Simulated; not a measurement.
# Cr4Si2O8, PBE +U: a self-consistent calculation at fixed positions

Program: an electronic-structure code (development build), plane waves with its own PAW datasets. The cell matches entry 9006276 of the Crystallography Open Database, at 0.965 times its volume per atom.

## Input

Lengths are in Å, energies in eV and positions fractional. Keys for the starting density, mixing and convergence are left out.

```yaml
crystal:
  lattice:
    - [0.0, 5.51794768, 4.73933854]
    - [2.8170237, 0.0, 4.73933854]
    - [2.8170237, 5.51794768, 0.0]
  atoms:
    - { symbol: Cr, position: [0.4816, 0.4816, 0.7684], spin: 3.0 }
    - { symbol: Cr, position: [0.7684, 0.7684, 0.4816], spin: 3.0 }
    - { symbol: Cr, position: [0.5184, 0.5184, 0.2316], spin: 3.0 }
    - { symbol: Cr, position: [0.2316, 0.2316, 0.5184], spin: 3.0 }
    - { symbol: Si, position: [0.125, 0.125, 0.125], spin: 0.0 }
    - { symbol: Si, position: [0.875, 0.875, 0.875], spin: 0.0 }
    - { symbol: O, position: [0.3229, 0.1401, 0.7747], spin: 0.0 }
    - { symbol: O, position: [0.1401, 0.3229, 0.2623], spin: 0.0 }
    - { symbol: O, position: [0.2623, 0.7747, 0.1401], spin: 0.0 }
    - { symbol: O, position: [0.7747, 0.2623, 0.3229], spin: 0.0 }
    - { symbol: O, position: [0.6771, 0.8599, 0.2253], spin: 0.0 }
    - { symbol: O, position: [0.8599, 0.6771, 0.7377], spin: 0.0 }
    - { symbol: O, position: [0.7377, 0.2253, 0.8599], spin: 0.0 }
    - { symbol: O, position: [0.2253, 0.7377, 0.6771], spin: 0.0 }
kpoints:
  mp_grid: { grid: [4, 4, 4], shift: [0.0, 0.0, 0.0] }
magnetization:
  spin_polarized: true
scf:
  occupations: { method: fermi_dirac }
hamiltonian:
  pseudopotentials: { kind: paw }
  xc: pbe
  hubbard:
    projectors: all-electron-ortho-atomic
    sites:
      - { species: Cr, l: d, u_eff: 5.14 }
      - { species: O, l: p, u_eff: 6.53 }
basis:
  ecutwfc: 420
```

## Result

- Free energy: -19304.7968 eV per cell, -1378.9141 eV per atom (its zero depends on the PAW datasets)
- Energy extrapolated to zero smearing: -19304.7968 eV per cell
- Valence electrons: 112
- k-points at the start of the run: 36 (the crystal's symmetry wasn't imposed)
- Spin: collinear
- Total spin moment of the cell: about 0.0 μB

Electrons near each atom are the smooth valence density's integral over a sphere (radii in Å: Cr 1.40, Si 1.40, O 0.95). The spheres may overlap, only waves up to 11 Å⁻¹ are summed, and the values aren't ionic charges. The spin moments are the program's own, from other spheres that don't overlap.

| Atom | Electrons | Spin moment, μB |
|---|---|---|
| Cr 1 | 13.41 | -3.03 |
| Cr 2 | 13.41 | 3.03 |
| Cr 3 | 13.41 | 3.03 |
| Cr 4 | 13.41 | -3.03 |
| Si 5 | 7.45 | 0.00 |
| Si 6 | 7.45 | 0.00 |
| O 7 | 5.99 | -0.01 |
| O 8 | 5.99 | -0.01 |
| O 9 | 5.99 | 0.01 |
| O 10 | 5.99 | 0.01 |
| O 11 | 5.99 | 0.01 |
| O 12 | 5.99 | 0.01 |
| O 13 | 5.99 | -0.01 |
| O 14 | 5.99 | -0.01 |

Long-wave Fourier components of the smooth valence density, as its integral over the cell times exp(-iG·r), in electrons:

| h k l | d, Å | Re | Im |
|---|---|---|---|
| 0 0 1 | 4.435 | -14.1 | 0.00 |
| 0 1 0 | 4.435 | -14.1 | 0.00 |
| 1 0 0 | 4.435 | -14.1 | 0.00 |
| 1 1 1 | 4.435 | 14.1 | 0.00 |
| 0 1 -1 | 3.595 | -1.22 | 0.00 |
| 2 1 1 | 3.595 | 1.22 | 0.00 |
| 1 0 2 | 2.929 | -0.14 | 0.00 |
| 1 -1 1 | 2.929 | 0.14 | 0.00 |
| 2 0 1 | 2.929 | -0.14 | 0.00 |
| 2 1 2 | 2.929 | -0.14 | 0.00 |
| 2 0 2 | 2.759 | -25.1 | 0.00 |
| 1 1 -1 | 2.674 | 27.1 | 0.00 |
| 1 2 0 | 2.674 | -27.1 | 0.00 |
| 2 1 0 | 2.674 | -27.1 | 0.00 |

This state isn't known to be the ground state.
